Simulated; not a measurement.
# Pd3Lu, a composed functional: a self-consistent calculation at fixed positions

Program: an electronic-structure code (development build), plane waves with its own PAW datasets. The cell is strained, with displaced atoms. It was generated, and needn't be a real material.

## Input

Lengths are in Å, energies in eV and positions fractional. Keys for the starting density, mixing and convergence are left out.

```yaml
crystal:
  lattice:
    - [4.142061, 0.031055, -0.031023]
    - [0.031055, 4.104619, 0.050998]
    - [-0.031023, 0.050998, 4.032804]
  atoms:
    - { symbol: Pd, position: [0.997589, 0.506701, 0.502168] }
    - { symbol: Pd, position: [0.490015, 0.989197, 0.521502] }
    - { symbol: Pd, position: [0.484195, 0.498756, 0.036285] }
    - { symbol: Lu, position: [0.014292, 0.982791, 0.953412] }
kpoints:
  mp_grid: { grid: [4, 5, 5], shift: [0.5, 0.5, 0.5] }
magnetization:
  spin_polarized: false
scf:
  occupations: { method: fermi_dirac }
  lower_state_search: "off"
hamiltonian:
  pseudopotentials: { kind: paw }
  xc: { exchange: r2scan, correlation: pbe }
basis:
  ecutwfc: 500
```

## Result

- Free energy: -35700.7134 eV per cell, -8925.1783 eV per atom (its zero depends on the PAW datasets)
- Energy extrapolated to zero smearing: -35700.6925 eV per cell
- Valence electrons: 79
- k-points at the start of the run: 50
- Spin: not polarised

Electrons near each atom are the smooth valence density's integral over a sphere (radii in Å: Pd 1.40, Lu 1.40). The spheres may overlap, only waves up to 11 Å⁻¹ are summed, and the values aren't ionic charges.

| Atom | Electrons |
|---|---|
| Pd 1 | 17.40 |
| Pd 2 | 17.41 |
| Pd 3 | 17.37 |
| Lu 4 | 23.03 |

Long-wave Fourier components of the smooth valence density, as its integral over the cell times exp(-iG·r), in electrons:

| h k l | d, Å | Re | Im |
|---|---|---|---|
| 1 0 0 | 4.141 | 5.78 | -3.91 |
| 0 1 0 | 4.103 | 5.61 | 3.62 |
| 0 0 1 | 4.032 | 4.66 | 4.69 |
| 1 1 0 | 2.938 | 5.51 | 0.36 |
| 0 1 1 | 2.913 | 4.41 | 9.24 |
| 1 0 -1 | 2.911 | 4.63 | -8.08 |
| 1 -1 0 | 2.893 | 5.10 | -2.88 |
| 1 0 1 | 2.867 | 5.17 | 3.98 |
| 0 1 -1 | 2.840 | 5.70 | -8.24 |
| 1 -1 -1 | 2.383 | 40.4 | -2.08 |
| 1 1 1 | 2.382 | 41.9 | 2.94 |
| 1 1 -1 | 2.366 | 41.0 | 1.42 |
| 1 -1 1 | 2.319 | 41.3 | -0.74 |
| 2 0 0 | 2.071 | 36.0 | 0.45 |

This state isn't known to be the ground state.
